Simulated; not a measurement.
# Pb2Co2O6, r2SCAN +U: a self-consistent calculation at fixed positions

Program: an electronic-structure code (development build), plane waves with its own PAW datasets. The cell is a known structure type with other elements put in, at an estimated volume. It was generated, and needn't be a real material. It carries a charge of +1 e.

## Input

Lengths are in Å, energies in eV and positions fractional. Keys for the starting density, mixing and convergence are left out.

```yaml
crystal:
  lattice:
    - [3.76817538, 0.0, 0.0]
    - [0.0, 3.76817538, 0.0]
    - [0.0, 0.0, 9.26573108]
  atoms:
    - { symbol: Pb, position: [0.0, 0.0, 0.0] }
    - { symbol: Pb, position: [0.0, 0.0, 0.5] }
    - { symbol: Co, position: [0.5, 0.5, 0.2834], spin: 3.0 }
    - { symbol: Co, position: [0.5, 0.5, 0.7834], spin: 3.0 }
    - { symbol: O, position: [0.5, 0.5, 0.1051] }
    - { symbol: O, position: [0.5, 0.5, 0.6051] }
    - { symbol: O, position: [0.5, 0.0, 0.34445] }
    - { symbol: O, position: [0.5, 0.0, 0.84445] }
    - { symbol: O, position: [0.0, 0.5, 0.34445] }
    - { symbol: O, position: [0.0, 0.5, 0.84445] }
kpoints:
  mp_grid: { grid: [5, 5, 2], shift: [0.0, 0.0, 0.5] }
magnetization:
  spin_polarized: true
scf:
  occupations: { method: fermi_dirac, width: 0.0118 }
hamiltonian:
  pseudopotentials: { kind: paw }
  xc: r2scan
  hubbard:
    projectors: all-electron-ortho-atomic
    sites: [{ species: Co, l: d, u: 7.43, j: 0.68 }]
total_charge: 1
basis:
  ecutwfc: 500
```

## Result

- Free energy: -37513.1166 eV per cell, -3751.3117 eV per atom (its zero depends on the PAW datasets)
- Energy extrapolated to zero smearing: -37513.1151 eV per cell
- Valence electrons: 97
- k-points at the start of the run: 6
- Spin: collinear
- Total spin moment of the cell: about 6.2 μB

Electrons near each atom are the smooth valence density's integral over a sphere (radii in Å: Pb 1.40, Co 1.39, O 0.95). The spheres may overlap, only waves up to 11 Å⁻¹ are summed, and the values aren't ionic charges. The spin moments are the program's own, from other spheres that don't overlap.

| Atom | Electrons | Spin moment, μB |
|---|---|---|
| Pb 1 | 11.76 | -0.06 |
| Pb 2 | 11.76 | -0.06 |
| Co 3 | 17.49 | 2.71 |
| Co 4 | 17.49 | 2.71 |
| O 5 | 5.65 | 0.21 |
| O 6 | 5.65 | 0.21 |
| O 7 | 5.64 | -0.11 |
| O 8 | 5.64 | -0.11 |
| O 9 | 5.64 | -0.11 |
| O 10 | 5.64 | -0.11 |

Long-wave Fourier components of the smooth valence density, as the integral over the cell of the density times exp(-iG·r), in electrons:

| h k l | d, Å | Re | Im |
|---|---|---|---|
| 0 0 2 | 4.633 | -11.3 | 21.2 |
| 0 1 0 | 3.768 | -18.9 | 0.00 |
| 1 0 0 | 3.768 | -18.9 | 0.00 |
| 0 1 2 | 2.923 | 34.4 | -1.31 |
| 0 1 -2 | 2.923 | 34.4 | 1.31 |
| 1 0 2 | 2.923 | 34.4 | -1.31 |
| 1 0 -2 | 2.923 | 34.4 | 1.31 |
| 1 1 0 | 2.664 | 27.7 | 0.00 |
| 1 -1 0 | 2.664 | 27.7 | 0.00 |
| 0 0 4 | 2.316 | 8.46 | -29.3 |
| 1 1 2 | 2.310 | -1.23 | -11.8 |
| 1 1 -2 | 2.310 | -1.23 | 11.8 |
| 1 -1 2 | 2.310 | -1.23 | -11.8 |
| 1 -1 -2 | 2.310 | -1.23 | 11.8 |

This state isn't known to be the ground state.
